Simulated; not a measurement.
# Co2AlB4, PBE: a self-consistent calculation at fixed positions

Program: an electronic-structure code (development build), plane waves with its own PAW datasets. The cell is a known structure type with other elements put in, then strained and with its atoms displaced. It was generated, and needn't be a real material.

## Input

Lengths are in Å, energies in eV and positions fractional. Keys for the starting density, mixing and convergence are left out.

```yaml
crystal:
  lattice:
    - [0.012744, 0.133631, 2.840471]
    - [2.990024, -0.014711, 0.013002]
    - [1.458612, 6.070481, -1.135448]
  atoms:
    - { symbol: Co, position: [0.183183, 0.838773, 0.359936] }
    - { symbol: Co, position: [0.752473, 0.208657, 0.631032] }
    - { symbol: Al, position: [0.460018, 0.974777, 0.985189] }
    - { symbol: B, position: [0.400367, 0.601461, 0.740823] }
    - { symbol: B, position: [0.589788, 0.310428, 0.276673] }
    - { symbol: B, position: [0.942328, 0.582314, 0.858017] }
    - { symbol: B, position: [0.021018, 0.515272, 0.110005] }
kpoints:
  mp_grid: { grid: [6, 6, 3], shift: [0.5, 0.5, 0.5] }
magnetization:
  spin_polarized: false
scf:
  occupations: { method: gaussian, width: 0.0223 }
  lower_state_search: "off"
hamiltonian:
  pseudopotentials: { kind: paw }
  xc: pbe
basis:
  ecutwfc: 420
```

## Result

- Free energy: -11412.0739 eV per cell, -1630.2963 eV per atom (its zero depends on the PAW datasets)
- Energy extrapolated to zero smearing: -11412.0732 eV per cell
- Valence electrons: 49
- k-points at the start of the run: 54
- Spin: not polarised

Electrons near each atom are the smooth valence density's integral over a sphere (radii in Å: Co 1.39, Al 1.40, B 1.15). The spheres may overlap, only waves up to 11 Å⁻¹ are summed, and the values aren't ionic charges.

| Atom | Electrons |
|---|---|
| Co 1 | 17.54 |
| Co 2 | 17.65 |
| Al 3 | 3.59 |
| B 4 | 3.88 |
| B 5 | 3.47 |
| B 6 | 4.22 |
| B 7 | 3.88 |

Long-wave Fourier components of the smooth valence density, as its integral over the cell times exp(-iG·r), in electrons:

| h k l | d, Å | Re | Im |
|---|---|---|---|
| 0 0 1 | 6.125 | -15.7 | 0.01 |
| 0 0 2 | 3.062 | -5.74 | 0.26 |
| 0 1 0 | 2.912 | 5.97 | -0.94 |
| 0 1 1 | 2.898 | 6.78 | -1.11 |
| 1 0 0 | 2.816 | 5.15 | 1.15 |
| 1 0 -1 | 2.704 | 14.7 | 2.35 |
| 1 0 1 | 2.434 | -16.8 | -4.37 |
| 0 1 -1 | 2.424 | -20.3 | 4.93 |
| 0 1 2 | 2.400 | -20.2 | 2.30 |
| 1 0 -2 | 2.232 | -18.7 | -2.85 |
| 1 1 0 | 2.066 | 19.1 | 1.68 |
| 1 -1 -1 | 2.046 | 18.1 | 5.39 |
| 0 0 3 | 2.042 | 15.5 | 0.98 |
| 1 1 1 | 1.994 | -15.5 | -1.01 |

This state isn't known to be the ground state.
